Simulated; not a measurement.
# Fe4Al4, a composed functional: a self-consistent calculation at fixed positions

Program: an electronic-structure code (development build), plane waves with its own PAW datasets. The cell is strained, with displaced atoms. It was generated, and needn't be a real material.

## Input

Lengths are in Å, energies in eV and positions fractional. Keys for the starting density, mixing and convergence are left out.

```yaml
crystal:
  lattice:
    - [2.985807, 2.991638, -3.001321]
    - [-2.955761, 2.948518, 2.988246]
    - [2.965173, 0.008485, 2.989172]
  atoms:
    - { symbol: Fe, position: [0.239774, 0.239339, 0.51063] }
    - { symbol: Fe, position: [0.753553, 0.748586, 0.497716] }
    - { symbol: Fe, position: [0.490354, 0.997423, 0.006044] }
    - { symbol: Fe, position: [0.995476, 0.49698, 0.994287] }
    - { symbol: Al, position: [0.005017, 0.002751, 0.006426] }
    - { symbol: Al, position: [0.506034, 0.513199, 0.991131] }
    - { symbol: Al, position: [0.755927, 0.254222, 0.489832] }
    - { symbol: Al, position: [0.249019, 0.749522, 0.497751] }
kpoints:
  mp_grid: { grid: [4, 4, 4], shift: [0.0, 0.5, 0.5] }
magnetization:
  spin_polarized: false
scf:
  occupations: { method: fermi_dirac }
  lower_state_search: "off"
hamiltonian:
  pseudopotentials: { kind: paw }
  xc: { exchange: r2scan, correlation: pbesol }
basis:
  ecutwfc: 500
```

## Result

- Free energy: -20128.2151 eV per cell, -2516.0269 eV per atom (its zero depends on the PAW datasets)
- Energy extrapolated to zero smearing: -20128.0151 eV per cell
- Valence electrons: 76
- k-points at the start of the run: 32
- Spin: not polarised

Electrons near each atom are the smooth valence density's integral over a sphere (radii in Å: Fe 1.40, Al 1.40). The spheres may overlap, only waves up to 11 Å⁻¹ are summed, and the values aren't ionic charges.

| Atom | Electrons |
|---|---|
| Fe 1 | 15.82 |
| Fe 2 | 15.84 |
| Fe 3 | 15.82 |
| Fe 4 | 15.84 |
| Al 5 | 2.44 |
| Al 6 | 2.39 |
| Al 7 | 2.41 |
| Al 8 | 2.43 |

Long-wave Fourier components of the smooth valence density, as its integral over the cell times exp(-iG·r), in electrons:

| h k l | d, Å | Re | Im |
|---|---|---|---|
| 1 0 0 | 4.880 | 1.32 | -0.42 |
| 0 1 0 | 4.833 | 0.77 | 0.11 |
| 1 -1 0 | 4.218 | 0.01 | -1.13 |
| 0 0 1 | 4.210 | 0.01 | 0.59 |
| 1 0 -1 | 3.190 | -2.02 | -1.29 |
| 0 1 1 | 3.187 | 0.28 | -0.94 |
| 1 0 1 | 3.186 | -0.08 | 0.43 |
| 0 1 -1 | 3.162 | -1.61 | 0.86 |
| 1 -1 -1 | 2.992 | -43.8 | -0.91 |
| 1 1 0 | 2.970 | -43.6 | -2.94 |
| 1 -1 1 | 2.968 | -43.7 | 0.47 |
| 2 -1 0 | 2.552 | 1.14 | 0.69 |
| 1 -2 0 | 2.532 | 0.32 | -0.43 |
| 2 0 0 | 2.440 | 0.00 | 0.93 |

This state isn't known to be the ground state.
